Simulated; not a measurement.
# PrH4F2, HSE06: a self-consistent calculation at fixed positions

Program: an electronic-structure code (development build), plane waves with its own PAW datasets. The system is an isolated atom, molecule or cluster in a periodic box.

## Input

Lengths are in Å, energies in eV and positions fractional. Keys for the starting density, mixing and convergence are left out.

```yaml
crystal:
  lattice:
    - [13.114568, 0.0, 0.0]
    - [0.0, 13.114568, 0.0]
    - [0.0, 0.0, 13.114568]
  atoms:
    - { symbol: Pr, position: [0.5, 0.5, 0.5] }
    - { symbol: H, position: [0.67975166, 0.5, 0.5] }
    - { symbol: H, position: [0.5, 0.67975166, 0.5] }
    - { symbol: H, position: [0.32024834, 0.5, 0.5] }
    - { symbol: H, position: [0.5, 0.32024834, 0.5] }
    - { symbol: F, position: [0.5, 0.5, 0.689939326] }
    - { symbol: F, position: [0.5, 0.5, 0.310060674] }
kpoints:
  mp_grid: { grid: [1, 1, 1], shift: [0, 0, 0] }
magnetization:
  spin_polarized: false
scf:
  occupations: { method: fermi_dirac }
hamiltonian:
  pseudopotentials: { kind: paw }
  xc: hse06
basis:
  ecutwfc: 420
```

## Result

- Free energy: -8608.5332 eV per cell, -1229.7905 eV per atom (its zero depends on the PAW datasets)
- Valence electrons: 31
- Spin: not polarised

Electrons near each atom are the smooth valence density's integral over a sphere (radii in Å: Pr 1.40, H 0.66, F 0.96). The spheres may overlap, only waves up to 11 Å⁻¹ are summed, and the values aren't ionic charges.

| Atom | Electrons |
|---|---|
| Pr 1 | 10.08 |
| H 2 | 0.48 |
| H 3 | 0.48 |
| H 4 | 0.48 |
| H 5 | 0.48 |
| F 6 | 6.61 |
| F 7 | 6.61 |

Long-wave Fourier components of the smooth valence density, as its integral over the cell times exp(-iG·r), in electrons:

| h k l | d, Å | Re | Im |
|---|---|---|---|
| 0 0 1 | 13.115 | -20.7 | 0.00 |
| 0 1 0 | 13.115 | -29.0 | 0.00 |
| 1 0 0 | 13.115 | -29.0 | 0.00 |
| 0 1 1 | 9.273 | 19.0 | 0.00 |
| 0 1 -1 | 9.273 | 19.0 | 0.00 |
| 1 0 1 | 9.273 | 19.0 | 0.00 |
| 1 0 -1 | 9.273 | 19.0 | 0.00 |
| 1 1 0 | 9.273 | 27.0 | 0.00 |
| 1 -1 0 | 9.273 | 27.0 | 0.00 |
| 1 1 1 | 7.572 | -17.3 | 0.00 |
| 1 1 -1 | 7.572 | -17.3 | 0.00 |
| 1 -1 1 | 7.572 | -17.3 | 0.00 |
| 1 -1 -1 | 7.572 | -17.3 | 0.00 |
| 0 0 2 | 6.557 | 3.33 | 0.00 |

This state isn't known to be the ground state.
